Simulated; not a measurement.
# CdCrF6, PBE: a self-consistent calculation at fixed positions

Program: an electronic-structure code (development build), plane waves with its own PAW datasets. The cell is strained, with displaced atoms. It was generated, and needn't be a real material.

## Input

Lengths are in Å, energies in eV and positions fractional. Keys for the starting density, mixing and convergence are left out.

```yaml
crystal:
  lattice:
    - [2.510574, 4.348378, -0.002004]
    - [-2.513018, 4.349789, -0.00478]
    - [0.003348, -2.902964, 4.582794]
  atoms:
    - { symbol: Cd, position: [0.466178, 0.507426, 0.512821] }
    - { symbol: Cr, position: [0.041206, 0.023456, 0.010224] }
    - { symbol: F, position: [0.188451, 0.596041, 0.728708] }
    - { symbol: F, position: [0.898733, 0.242671, 0.762706] }
    - { symbol: F, position: [0.656426, 0.910293, 0.759998] }
    - { symbol: F, position: [0.76623, 0.387575, 0.217548] }
    - { symbol: F, position: [0.03586, 0.769619, 0.202154] }
    - { symbol: F, position: [0.383476, 0.064628, 0.206317] }
kpoints:
  mp_grid: { grid: [4, 4, 4], shift: [0.5, 0.5, 0.5] }
magnetization:
  spin_polarized: false
scf:
  occupations: { method: fermi_dirac }
  lower_state_search: "off"
hamiltonian:
  pseudopotentials: { kind: paw }
  xc: pbe
basis:
  ecutwfc: 420
```

## Result

- Free energy: -16481.9613 eV per cell, -2060.2452 eV per atom (its zero depends on the PAW datasets)
- Energy extrapolated to zero smearing: -16481.7927 eV per cell
- Valence electrons: 76
- k-points at the start of the run: 32
- Spin: not polarised

Electrons near each atom are the smooth valence density's integral over a sphere (radii in Å: Cd 1.40, Cr 1.40, F 0.96). The spheres may overlap, only waves up to 11 Å⁻¹ are summed, and the values aren't ionic charges.

| Atom | Electrons |
|---|---|
| Cd 1 | 18.82 |
| Cr 2 | 15.28 |
| F 3 | 6.73 |
| F 4 | 6.74 |
| F 5 | 6.69 |
| F 6 | 6.67 |
| F 7 | 6.66 |
| F 8 | 6.83 |

Long-wave Fourier components of the smooth valence density, as its integral over the cell times exp(-iG·r), in electrons:

| h k l | d, Å | Re | Im |
|---|---|---|---|
| 0 0 1 | 4.580 | -0.23 | 1.26 |
| 1 1 -1 | 4.148 | -0.58 | -7.91 |
| 1 0 0 | 4.147 | 0.99 | -2.26 |
| 0 1 0 | 4.146 | -3.05 | -0.42 |
| 0 1 -1 | 3.679 | 27.8 | 0.26 |
| 1 0 -1 | 3.675 | 27.1 | 1.73 |
| 1 1 0 | 3.672 | 23.5 | 0.97 |
| 1 1 -2 | 2.698 | 18.5 | -0.04 |
| 1 0 1 | 2.696 | 18.9 | 1.33 |
| 0 1 1 | 2.694 | 21.3 | -4.65 |
| 1 -1 0 | 2.512 | 6.50 | 1.12 |
| 1 2 -1 | 2.512 | 4.09 | -1.72 |
| 2 1 -1 | 2.510 | 3.85 | 1.68 |
| 0 1 -2 | 2.325 | -6.25 | -1.66 |

This state isn't known to be the ground state.
